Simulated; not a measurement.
# Rb5SeGe, LDA: a self-consistent calculation at fixed positions

Program: an electronic-structure code (development build), plane waves with its own PAW datasets. The system is an isolated atom, molecule or cluster in a periodic box.

## Input

Lengths are in Å, energies in eV and positions fractional. Keys for the starting density, mixing and convergence are left out.

```yaml
crystal:
  lattice:
    - [15.533807, 0.0, 0.0]
    - [0.0, 14.210722, 0.0]
    - [0.0, 0.0, 15.11626]
  atoms:
    - { symbol: Rb, position: [0.298766946, 0.440115567, 0.450152863], spin: 0.1429 }
    - { symbol: Rb, position: [0.59465889, 0.32729641, 0.623557583], spin: 0.1429 }
    - { symbol: Se, position: [0.500271704, 0.527549647, 0.508848486], spin: 0.1429 }
    - { symbol: Rb, position: [0.565405897, 0.449512944, 0.293193348], spin: 0.1429 }
    - { symbol: Ge, position: [0.476509031, 0.67270359, 0.449562302], spin: 0.1429 }
    - { symbol: Rb, position: [0.701233054, 0.615829602, 0.569869143], spin: 0.1429 }
    - { symbol: Rb, position: [0.389030337, 0.614854873, 0.706806652], spin: 0.1429 }
kpoints:
  mp_grid: { grid: [1, 1, 1], shift: [0.0, 0.0, 0.0] }
magnetization:
  spin_polarized: true
scf:
  occupations: { method: fermi_dirac }
hamiltonian:
  pseudopotentials: { kind: paw }
  xc: lda
basis:
  ecutwfc: 420
```

## Result

- Free energy: -25450.4345 eV per cell, -3635.7764 eV per atom (its zero depends on the PAW datasets)
- Energy extrapolated to zero smearing: -25450.2718 eV per cell
- Valence electrons: 75
- k-points at the start of the run: 1
- Spin: collinear
- Total spin moment of the cell: about 2.1 μB

Electrons near each atom are the smooth valence density's integral over a sphere (radii in Å: Rb 1.40, Se 1.40, Ge 1.40). The spheres may overlap, only waves up to 11 Å⁻¹ are summed, and the values aren't ionic charges. The spin moments are the program's own, from other spheres that don't overlap.

| Atom | Electrons | Spin moment, μB |
|---|---|---|
| Rb 1 | 7.42 | 0.01 |
| Rb 2 | 7.42 | 0.01 |
| Se 3 | 15.05 | 0.08 |
| Rb 4 | 7.42 | 0.02 |
| Ge 5 | 12.74 | 0.27 |
| Rb 6 | 7.42 | 0.02 |
| Rb 7 | 7.42 | 0.02 |

Long-wave Fourier components of the smooth valence density, as its integral over the cell times exp(-iG·r), in electrons:

| h k l | d, Å | Re | Im |
|---|---|---|---|
| 1 0 0 | 15.534 | -56.5 | 0.67 |
| 0 0 1 | 15.116 | -55.7 | 3.52 |
| 0 1 0 | 14.211 | -54.8 | 12.9 |
| 1 0 1 | 10.833 | 40.4 | -0.96 |
| 1 0 -1 | 10.833 | 43.2 | -0.03 |
| 1 1 0 | 10.485 | 43.2 | -10.3 |
| 1 -1 0 | 10.485 | 38.5 | 12.2 |
| 0 1 1 | 10.354 | 38.6 | -12.2 |
| 0 1 -1 | 10.354 | 42.7 | -11.4 |
| 1 1 1 | 8.615 | -29.4 | 11.8 |
| 1 1 -1 | 8.615 | -27.7 | 7.59 |
| 1 -1 1 | 8.615 | -30.9 | -16.1 |
| 1 -1 -1 | 8.615 | -31.8 | -7.70 |
| 2 0 0 | 7.767 | 24.8 | -1.33 |

This state isn't known to be the ground state.
